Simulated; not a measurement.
# Ta4P4, PBE: a self-consistent calculation at fixed positions

Program: an electronic-structure code (development build), plane waves with its own PAW datasets. The cell is strained, with displaced atoms. It was generated, and needn't be a real material.

## Input

Lengths are in Å, energies in eV and positions fractional. Keys for the starting density, mixing and convergence are left out.

```yaml
crystal:
  lattice:
    - [-1.984373, 1.679471, 5.938309]
    - [3.32256, -0.020805, -0.182838]
    - [-0.04161, 6.657011, 0.005632]
  atoms:
    - { symbol: Ta, position: [0.005106, 0.015729, 0.023905] }
    - { symbol: Ta, position: [0.976298, 0.973733, 0.490631] }
    - { symbol: Ta, position: [0.511655, 0.254299, 0.603339] }
    - { symbol: Ta, position: [0.44114, 0.17758, 0.129403] }
    - { symbol: P, position: [0.986519, 0.523629, 0.258649] }
    - { symbol: P, position: [0.988035, 0.413205, 0.749845] }
    - { symbol: P, position: [0.500292, 0.702526, 0.880661] }
    - { symbol: P, position: [0.439517, 0.748633, 0.361681] }
kpoints:
  mp_grid: { grid: [3, 6, 3], shift: [0.0, 0.5, 0.0] }
magnetization:
  spin_polarized: false
scf:
  occupations: { method: fermi_dirac }
  lower_state_search: "off"
hamiltonian:
  pseudopotentials: { kind: paw }
  xc: pbe
basis:
  ecutwfc: 420
```

## Result

- Free energy: -42749.6964 eV per cell, -5343.7120 eV per atom (its zero depends on the PAW datasets)
- Energy extrapolated to zero smearing: -42749.6173 eV per cell
- Valence electrons: 72
- k-points at the start of the run: 27
- Spin: not polarised

Electrons near each atom are the smooth valence density's integral over a sphere (radii in Å: Ta 1.40, P 1.39). The spheres may overlap, only waves up to 11 Å⁻¹ are summed, and the values aren't ionic charges.

| Atom | Electrons |
|---|---|
| Ta 1 | 11.61 |
| Ta 2 | 11.77 |
| Ta 3 | 11.36 |
| Ta 4 | 11.87 |
| P 5 | 5.75 |
| P 6 | 5.05 |
| P 7 | 5.18 |
| P 8 | 5.43 |

Long-wave Fourier components of the smooth valence density, as its integral over the cell times exp(-iG·r), in electrons:

| h k l | d, Å | Re | Im |
|---|---|---|---|
| 0 0 1 | 6.399 | -1.18 | -4.01 |
| 1 0 0 | 5.819 | 0.91 | -2.62 |
| 1 0 1 | 5.054 | -3.14 | -5.32 |
| 1 0 -1 | 3.814 | 4.02 | -2.49 |
| 1 -1 0 | 3.276 | 9.44 | -9.61 |
| 1 0 2 | 3.201 | 6.70 | 9.31 |
| 0 0 2 | 3.200 | 11.0 | -10.9 |
| 0 1 0 | 3.095 | 12.2 | -9.44 |
| 1 -1 1 | 2.990 | -1.31 | 1.35 |
| 2 0 1 | 2.976 | 3.57 | -0.17 |
| 2 0 0 | 2.910 | 29.7 | 6.55 |
| 0 1 1 | 2.890 | 2.74 | -4.18 |
| 1 -1 -1 | 2.848 | 2.39 | 1.46 |
| 0 1 -1 | 2.693 | 0.78 | 2.80 |

This state isn't known to be the ground state.
